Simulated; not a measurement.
# I4Os, PBE with spin-orbit coupling: a self-consistent calculation at fixed positions

Program: an electronic-structure code (development build), plane waves with its own PAW datasets. The cell is a known structure type with other elements put in, at an estimated volume. It was generated, and needn't be a real material.

## Input

Lengths are in Å, energies in eV and positions fractional. Keys for the starting density, mixing and convergence are left out.

```yaml
crystal:
  lattice:
    - [4.691154, 4.926037, 0.0]
    - [4.691154, -4.926037, 0.0]
    - [0.0, 0.0, -4.212513]
  atoms:
    - { symbol: I, position: [0.1894, 0.8106, 0.5] }
    - { symbol: I, position: [0.8106, 0.1894, 0.5] }
    - { symbol: Os, position: [0.0, 0.0, 0.0], spin: 2, spin_axis: [-0.89881, 0.42493, -0.10755] }
    - { symbol: I, position: [0.2852, 0.2852, 0.0] }
    - { symbol: I, position: [0.7148, 0.7148, 0.0] }
kpoints:
  mp_grid: { grid: [3, 3, 4], shift: [0.0, 0.0, 0.0] }
magnetization:
  noncollinear: true
  spin_orbit: true
scf:
  occupations: { method: fermi_dirac }
hamiltonian:
  pseudopotentials: { kind: paw_fr }
  xc: pbe
basis:
  ecutwfc: 420
```

## Result

- Free energy: -41477.0296 eV per cell, -8295.4059 eV per atom (its zero depends on the PAW datasets)
- Energy extrapolated to zero smearing: -41476.9579 eV per cell
- Valence electrons: 84
- k-points at the start of the run: 19
- Spin: spinor wavefunctions
- Total spin moment of the cell: about (0.0, 0.7, 0.0) μB

Electrons near each atom are the smooth valence density's integral over a sphere (radii in Å: I 1.40, Os 1.40). The spheres may overlap, only waves up to 11 Å⁻¹ are summed, and the values aren't ionic charges. The spin moments are the program's own, under a smooth weight round each atom that overlaps its neighbours', so an atom can show some of a neighbour's spin and they needn't add up to the total.

| Atom | Electrons | Spin moment (x, y, z), μB |
|---|---|---|
| I 1 | 15.04 | 0.00, 0.01, 0.00 |
| I 2 | 15.04 | 0.00, 0.01, 0.00 |
| Os 3 | 14.54 | 0.00, 0.36, -0.02 |
| I 4 | 15.06 | 0.00, 0.04, 0.00 |
| I 5 | 15.06 | 0.00, 0.04, 0.00 |

Long-wave Fourier components of the smooth valence density, as its integral over the cell times exp(-iG·r), in electrons:

| h k l | d, Å | Re | Im |
|---|---|---|---|
| 0 1 0 | 6.794 | 18.7 | 0.00 |
| 1 0 0 | 6.794 | 18.7 | 0.00 |
| 1 -1 0 | 4.926 | 20.3 | 0.00 |
| 1 1 0 | 4.691 | 14.7 | 0.00 |
| 0 0 1 | 4.213 | 11.7 | 0.00 |
| 0 1 1 | 3.580 | -3.08 | 0.00 |
| 0 1 -1 | 3.580 | -3.08 | 0.00 |
| 1 0 1 | 3.580 | -3.08 | 0.00 |
| 1 0 -1 | 3.580 | -3.08 | 0.00 |
| 0 2 0 | 3.397 | -26.1 | 0.00 |
| 2 0 0 | 3.397 | -26.1 | 0.00 |
| 1 -1 1 | 3.201 | 46.2 | 0.00 |
| 1 -1 -1 | 3.201 | 46.2 | 0.00 |
| 1 1 1 | 3.134 | -30.5 | 0.00 |

This state isn't known to be the ground state.
